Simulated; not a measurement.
# Mg3Be, ωPBEh: a self-consistent calculation at fixed positions

Program: an electronic-structure code (development build), plane waves with its own PAW datasets. The cell is a known structure type with other elements put in, at an estimated volume. It was generated, and needn't be a real material.

## Input

Lengths are in Å, energies in eV and positions fractional. Keys for the starting density, mixing and convergence are left out.

```yaml
crystal:
  lattice:
    - [0.0, 3.281977, 3.281977]
    - [3.281977, 0.0, 3.281977]
    - [3.281977, 3.281977, 0.0]
  atoms:
    - { symbol: Mg, position: [0.25, 0.25, 0.25] }
    - { symbol: Mg, position: [0.75, 0.75, 0.75] }
    - { symbol: Mg, position: [0.5, 0.5, 0.5] }
    - { symbol: Be, position: [0.0, 0.0, 0.0] }
kpoints:
  mp_grid: { grid: [3, 3, 3], shift: [0, 0, 0] }
magnetization:
  spin_polarized: false
scf:
  occupations: { method: fermi_dirac }
hamiltonian:
  pseudopotentials: { kind: paw }
  xc: wpbeh
basis:
  ecutwfc: 420
```

## Result

The hybrid ran on the mesh above. Its free energy and density were then corrected to a 5×5×5 mesh, by adding the change that a PBE run showed between the two meshes.

- Free energy: -5865.4045 eV per cell, -1466.3511 eV per atom (its zero depends on the PAW datasets)
- Valence electrons: 32
- k-points at the start of the run: 4
- Spin: not polarised

Electrons near each atom are the smooth valence density's integral over a sphere (radii in Å: Mg 1.40, Be 1.31). The spheres may overlap, only waves up to 11 Å⁻¹ are summed, and the values aren't ionic charges.

| Atom | Electrons |
|---|---|
| Mg 1 | 8.98 |
| Mg 2 | 8.98 |
| Mg 3 | 9.03 |
| Be 4 | 1.49 |

Long-wave Fourier components of the smooth valence density, as its integral over the cell times exp(-iG·r), in electrons:

| h k l | d, Å | Re | Im |
|---|---|---|---|
| 0 1 0 | 3.790 | -6.85 | 0.00 |
| 1 0 0 | 3.790 | -6.85 | 0.00 |
| 0 0 1 | 3.790 | -6.85 | 0.00 |
| 1 1 1 | 3.790 | -6.85 | 0.00 |
| 1 1 0 | 3.282 | -6.67 | 0.00 |
| 0 1 1 | 3.282 | -6.67 | 0.00 |
| 1 0 1 | 3.282 | -6.67 | 0.00 |
| 0 1 -1 | 2.321 | 18.8 | 0.00 |
| 1 0 -1 | 2.321 | 18.8 | 0.00 |
| 1 2 1 | 2.321 | 18.8 | 0.00 |
| 1 -1 0 | 2.321 | 18.8 | 0.00 |
| 2 1 1 | 2.321 | 18.8 | 0.00 |
| 1 1 2 | 2.321 | 18.8 | 0.00 |
| 0 2 1 | 1.979 | -5.76 | 0.00 |

This state isn't known to be the ground state.
